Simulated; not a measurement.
# SePb2, PBE: a self-consistent calculation at fixed positions

Program: an electronic-structure code (development build), plane waves with its own PAW datasets. The cell is a known structure type with other elements put in, then strained and with its atoms displaced. It was generated, and needn't be a real material.

## Input

Lengths are in Å, energies in eV and positions fractional. Keys for the starting density, mixing and convergence are left out.

```yaml
crystal:
  lattice:
    - [0.026571, 3.618194, 3.605494]
    - [3.681451, 0.030078, 3.601986]
    - [3.704701, 3.637936, 0.006828]
  atoms:
    - { symbol: Se, position: [0.078332, 0.008658, 0.927713] }
    - { symbol: Pb, position: [0.211645, 0.262689, 0.22564] }
    - { symbol: Pb, position: [0.651801, 0.732356, 0.782143] }
kpoints:
  mp_grid: { grid: [4, 4, 4], shift: [0.0, 0.5, 0.5] }
magnetization:
  spin_polarized: false
scf:
  occupations: { method: fermi_dirac }
  lower_state_search: "off"
hamiltonian:
  pseudopotentials: { kind: paw }
  xc: pbe
basis:
  ecutwfc: 420
```

## Result

- Free energy: -29281.1462 eV per cell, -9760.3821 eV per atom (its zero depends on the PAW datasets)
- Energy extrapolated to zero smearing: -29281.1273 eV per cell
- Valence electrons: 44
- k-points at the start of the run: 32
- Spin: not polarised

Electrons near each atom are the smooth valence density's integral over a sphere (radii in Å: Se 1.40, Pb 1.40). The spheres may overlap, only waves up to 11 Å⁻¹ are summed, and the values aren't ionic charges.

| Atom | Electrons |
|---|---|
| Se 1 | 15.08 |
| Pb 2 | 11.92 |
| Pb 3 | 12.10 |

Long-wave Fourier components of the smooth valence density, as its integral over the cell times exp(-iG·r), in electrons:

| h k l | d, Å | Re | Im |
|---|---|---|---|
| 1 1 1 | 4.216 | 14.8 | -0.37 |
| 0 0 1 | 4.206 | 15.1 | 5.61 |
| 1 0 0 | 4.176 | 8.08 | -7.50 |
| 0 1 0 | 4.170 | 11.0 | -0.70 |
| 0 1 1 | 3.679 | -6.58 | 4.93 |
| 1 0 1 | 3.613 | -4.10 | -7.42 |
| 1 1 0 | 3.600 | -4.94 | -13.5 |
| 1 1 2 | 2.596 | 20.9 | 8.37 |
| 1 2 1 | 2.575 | 20.8 | 3.76 |
| 1 0 -1 | 2.572 | 16.1 | -2.87 |
| 1 -1 0 | 2.561 | 20.1 | 0.74 |
| 2 1 1 | 2.554 | 15.9 | 3.44 |
| 0 1 -1 | 2.547 | 20.4 | -4.24 |
| 1 2 2 | 2.220 | 7.90 | 2.50 |

This state isn't known to be the ground state.
